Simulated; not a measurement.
# CaI, a composed functional: a self-consistent calculation at fixed positions

Program: an electronic-structure code (development build), plane waves with its own PAW datasets. The cell is a known structure type with other elements put in, then strained and with its atoms displaced. It was generated, and needn't be a real material.

## Input

Lengths are in Å, energies in eV and positions fractional. Keys for the starting density, mixing and convergence are left out.

```yaml
crystal:
  lattice:
    - [-0.02097, 3.323671, 3.376691]
    - [3.217913, -0.007727, 3.363448]
    - [3.228175, 3.320691, -0.01799]
  atoms:
    - { symbol: Ca, position: [0.841928, 0.063964, 0.956135] }
    - { symbol: I, position: [0.376025, 0.498708, 0.572594] }
kpoints:
  mp_grid: { grid: [5, 5, 5], shift: [0.0, 0.5, 0.0] }
magnetization:
  spin_polarized: false
scf:
  occupations: { method: gaussian, width: 0.2166 }
  lower_state_search: "off"
hamiltonian:
  pseudopotentials: { kind: paw }
  xc:
    exchange: { pbe: { weight: 1.0, kappa: 0.463, mu: 0.1458 } }
    correlation: pbesol
basis:
  ecutwfc: 420
```

## Result

- Free energy: -9247.1650 eV per cell, -4623.5825 eV per atom (its zero depends on the PAW datasets)
- Energy extrapolated to zero smearing: -9247.1325 eV per cell
- Valence electrons: 27
- k-points at the start of the run: 63
- Spin: not polarised

Electrons near each atom are the smooth valence density's integral over a sphere (radii in Å: Ca 1.40, I 1.40). The spheres may overlap, only waves up to 11 Å⁻¹ are summed, and the values aren't ionic charges.

| Atom | Electrons |
|---|---|
| Ca 1 | 8.47 |
| I 2 | 15.14 |

Long-wave Fourier components of the smooth valence density, as its integral over the cell times exp(-iG·r), in electrons:

| h k l | d, Å | Re | Im |
|---|---|---|---|
| 1 0 0 | 3.838 | -5.00 | -2.92 |
| 0 0 1 | 3.833 | -4.44 | 7.21 |
| 0 1 0 | 3.817 | -5.97 | -2.73 |
| 1 1 1 | 3.805 | -7.14 | 1.18 |
| 1 1 0 | 3.379 | 12.9 | 11.3 |
| 1 0 1 | 3.326 | 12.1 | 9.24 |
| 0 1 1 | 3.233 | 15.5 | -5.37 |
| 0 1 -1 | 2.372 | 10.7 | 0.75 |
| 2 1 1 | 2.369 | 2.26 | 11.4 |
| 1 0 -1 | 2.347 | 5.97 | 10.4 |
| 1 2 1 | 2.325 | 11.3 | 4.58 |
| 1 -1 0 | 2.322 | 6.35 | 9.74 |
| 1 1 2 | 2.315 | 9.52 | 3.01 |
| 1 1 -1 | 2.032 | 1.44 | -5.12 |

This state isn't known to be the ground state.
